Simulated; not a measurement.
# Te2CdCl4, revPBE with spin-orbit coupling: a self-consistent calculation at fixed positions

Program: an electronic-structure code (development build), plane waves with its own PAW datasets. The cell is a known structure type with other elements put in, at an estimated volume. It was generated, and needn't be a real material.

## Input

Lengths are in Å, energies in eV and positions fractional. Keys for the starting density, mixing and convergence are left out.

```yaml
crystal:
  lattice:
    - [0.0, 5.008048, 0.0]
    - [5.008048, 0.0, 0.0]
    - [2.504024, 2.504024, -8.035727]
  atoms:
    - { symbol: Te, position: [0.357, 0.357, 0.286] }
    - { symbol: Te, position: [0.643, 0.643, 0.714] }
    - { symbol: Cd, position: [0.0, 0.0, 0.0] }
    - { symbol: Cl, position: [0.149, 0.149, 0.702] }
    - { symbol: Cl, position: [0.851, 0.851, 0.298] }
    - { symbol: Cl, position: [0.5, 0.0, 0.0] }
    - { symbol: Cl, position: [0.0, 0.5, 0.0] }
kpoints:
  mp_grid: { grid: [4, 4, 3], shift: [0.0, 0.0, 0.5] }
magnetization:
  noncollinear: true
  spin_orbit: true
scf:
  occupations: { method: gaussian, width: 0.0341 }
hamiltonian:
  pseudopotentials: { kind: paw_fr }
  xc: revpbe
basis:
  ecutwfc: 420
```

## Result

- Free energy: -26569.4012 eV per cell, -3795.6287 eV per atom (its zero depends on the PAW datasets)
- Energy extrapolated to zero smearing: -26569.3968 eV per cell
- Valence electrons: 80
- k-points at the start of the run: 17
- Spin: spinor wavefunctions, with every site's spin moment under 0.01 μB

Electrons near each atom are the smooth valence density's integral over a sphere (radii in Å: Te 1.40, Cd 1.40, Cl 1.28). The spheres may overlap, only waves up to 11 Å⁻¹ are summed, and the values aren't ionic charges.

| Atom | Electrons |
|---|---|
| Te 1 | 13.72 |
| Te 2 | 13.72 |
| Cd 3 | 18.91 |
| Cl 4 | 6.17 |
| Cl 5 | 6.17 |
| Cl 6 | 6.22 |
| Cl 7 | 6.22 |

Long-wave Fourier components of the smooth valence density, as its integral over the cell times exp(-iG·r), in electrons:

| h k l | d, Å | Re | Im |
|---|---|---|---|
| 0 0 1 | 8.036 | 21.1 | 0.00 |
| 0 1 0 | 4.781 | 7.51 | 0.00 |
| 0 1 1 | 4.781 | 7.51 | 0.00 |
| 1 0 0 | 4.781 | 7.51 | 0.00 |
| 1 0 1 | 4.781 | 7.51 | 0.00 |
| 0 0 2 | 4.018 | -3.38 | 0.00 |
| 0 1 2 | 3.658 | 26.1 | 0.00 |
| 0 1 -1 | 3.658 | 26.1 | 0.00 |
| 1 0 2 | 3.658 | 26.1 | 0.00 |
| 1 0 -1 | 3.658 | 26.1 | 0.00 |
| 1 1 1 | 3.541 | 35.8 | 0.00 |
| 1 -1 0 | 3.541 | 35.8 | 0.00 |
| 1 1 0 | 3.240 | -0.40 | 0.00 |
| 1 1 2 | 3.240 | -0.40 | 0.00 |

A later search on this cell and these settings reached a state 72 meV per atom lower, so the state above isn't the ground state.
